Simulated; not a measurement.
# Ba2Ti2O6, r2SCAN +U: a self-consistent calculation at fixed positions

Program: an electronic-structure code (development build), plane waves with its own PAW datasets. The cell matches entry 2100860 of the Crystallography Open Database, at 1.005 times its volume per atom.

## Input

Lengths are in Å, energies in eV and positions fractional. Keys for the starting density, mixing and convergence are left out.

```yaml
crystal:
  lattice:
    - [4.00688179, 0.0, 4.02511401]
    - [0.0, 4.00688179, 0.0]
    - [4.00688179, 0.0, -4.02511401]
  atoms:
    - { symbol: Ba, position: [0.0, 0.0, 0.0] }
    - { symbol: Ba, position: [0.5, 0.0, 0.5] }
    - { symbol: Ti, position: [0.0, 0.5, 0.5] }
    - { symbol: Ti, position: [0.5, 0.5, 0.0] }
    - { symbol: O, position: [0.25, 0.5, 0.25] }
    - { symbol: O, position: [0.75, 0.5, 0.75] }
    - { symbol: O, position: [0.0, 0.0, 0.5] }
    - { symbol: O, position: [0.5, 0.0, 0.0] }
    - { symbol: O, position: [0.25, 0.5, 0.75] }
    - { symbol: O, position: [0.75, 0.5, 0.25] }
kpoints:
  mp_grid: { grid: [3, 5, 3], shift: [0.0, 0.0, 0.0] }
magnetization:
  spin_polarized: true
scf:
  occupations: { method: tetrahedron }
hamiltonian:
  pseudopotentials: { kind: paw }
  xc: r2scan
  hubbard:
    projectors: all-electron-ortho-atomic
    sites: [{ species: Ti, l: d, u_eff: 5.6 }]
basis:
  ecutwfc: 500
```

## Result

- Free energy: -20358.2852 eV per cell, -2035.8285 eV per atom (its zero depends on the PAW datasets)
- Valence electrons: 80
- k-points at the start of the run: 12
- Spin: collinear, with every site's spin moment under 0.01 μB

Electrons near each atom are the smooth valence density's integral over a sphere (radii in Å: Ba 1.40, Ti 1.40, O 0.95). The spheres may overlap, only waves up to 11 Å⁻¹ are summed, and the values aren't ionic charges.

| Atom | Electrons |
|---|---|
| Ba 1 | 7.45 |
| Ba 2 | 7.45 |
| Ti 3 | 11.44 |
| Ti 4 | 11.44 |
| O 5 | 5.77 |
| O 6 | 5.77 |
| O 7 | 5.77 |
| O 8 | 5.77 |
| O 9 | 5.77 |
| O 10 | 5.77 |

Long-wave Fourier components of the smooth valence density, as its integral over the cell times exp(-iG·r), in electrons:

| h k l | d, Å | Re | Im |
|---|---|---|---|
| 1 0 -1 | 4.025 | -16.9 | 0.00 |
| 0 1 0 | 4.007 | -16.8 | 0.00 |
| 1 0 1 | 4.007 | -16.9 | 0.00 |
| 0 0 2 | 2.840 | 10.8 | 0.00 |
| 1 1 -1 | 2.840 | 10.8 | 0.00 |
| 1 -1 -1 | 2.840 | 10.8 | 0.00 |
| 2 0 0 | 2.840 | 10.8 | 0.00 |
| 1 1 1 | 2.833 | 10.7 | 0.00 |
| 1 -1 1 | 2.833 | 10.7 | 0.00 |
| 0 1 2 | 2.317 | 14.5 | 0.00 |
| 0 1 -2 | 2.317 | 14.5 | 0.00 |
| 2 1 0 | 2.317 | 14.5 | 0.00 |
| 2 -1 0 | 2.317 | 14.5 | 0.00 |
| 2 0 -2 | 2.013 | 30.0 | 0.00 |

This state isn't known to be the ground state.
